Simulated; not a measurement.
# B2La2NNi2, a composed functional: a self-consistent calculation at fixed positions

Program: an electronic-structure code (development build), plane waves with its own PAW datasets. The cell is a crystal's, with a point defect. It was generated, and needn't be a real material.

## Input

Lengths are in Å, energies in eV and positions fractional. Keys for the starting density, mixing and convergence are left out.

```yaml
crystal:
  lattice:
    - [3.564467, -0.055254, -0.085686]
    - [-0.055254, 3.706948, -0.015255]
    - [-0.175506, -0.031245, 7.69805]
  atoms:
    - { symbol: B, position: [0.771044, 0.761524, 0.430706] }
    - { symbol: B, position: [0.256889, 0.242752, 0.588896] }
    - { symbol: La, position: [0.271853, 0.243277, 0.183533] }
    - { symbol: La, position: [0.778792, 0.738254, 0.824817] }
    - { symbol: "N", position: [0.234934, 0.297568, 0.808265] }
    - { symbol: Ni, position: [0.69322, 0.314181, 0.495227] }
    - { symbol: Ni, position: [0.265359, 0.722425, 0.470897] }
kpoints:
  mp_grid: { grid: [5, 5, 3], shift: [0.0, 0.0, 0.5] }
magnetization:
  spin_polarized: false
scf:
  occupations: { method: fermi_dirac, width: 0.0741 }
  lower_state_search: "off"
hamiltonian:
  pseudopotentials: { kind: paw }
  xc:
    exchange: { pbe: { weight: 1.0, kappa: 1.131, mu: 0.18 } }
    correlation: lda
basis:
  ecutwfc: 420
```

## Result

- Free energy: -24976.6969 eV per cell, -3568.0996 eV per atom (its zero depends on the PAW datasets)
- Energy extrapolated to zero smearing: -24976.6556 eV per cell
- Valence electrons: 69
- k-points at the start of the run: 38
- Spin: not polarised

Electrons near each atom are the smooth valence density's integral over a sphere (radii in Å: B 1.15, La 1.40, N 1.02, Ni 1.38). The spheres may overlap, only waves up to 11 Å⁻¹ are summed, and the values aren't ionic charges.

| Atom | Electrons |
|---|---|
| B 1 | 3.61 |
| B 2 | 3.38 |
| La 3 | 8.36 |
| La 4 | 8.40 |
| N 5 | 4.91 |
| Ni 6 | 18.95 |
| Ni 7 | 18.90 |

Long-wave Fourier components of the smooth valence density, as its integral over the cell times exp(-iG·r), in electrons:

| h k l | d, Å | Re | Im |
|---|---|---|---|
| 0 0 1 | 7.691 | -29.2 | 0.88 |
| 0 0 2 | 3.846 | 20.8 | 9.32 |
| 0 1 0 | 3.705 | -9.62 | -2.73 |
| 1 0 0 | 3.560 | -5.81 | -4.68 |
| 0 1 -1 | 3.350 | 8.99 | -0.98 |
| 0 1 1 | 3.326 | 5.94 | -2.89 |
| 1 0 -1 | 3.291 | 12.0 | -2.59 |
| 1 0 1 | 3.175 | 1.15 | 1.24 |
| 0 1 -2 | 2.681 | 2.38 | 4.69 |
| 1 0 -2 | 2.676 | -5.05 | 2.35 |
| 0 1 2 | 2.656 | -14.9 | 0.63 |
| 1 -1 0 | 2.608 | -10.2 | -5.73 |
| 0 0 3 | 2.564 | -31.9 | -8.49 |
| 1 0 2 | 2.554 | -6.09 | 3.05 |

This state isn't known to be the ground state.
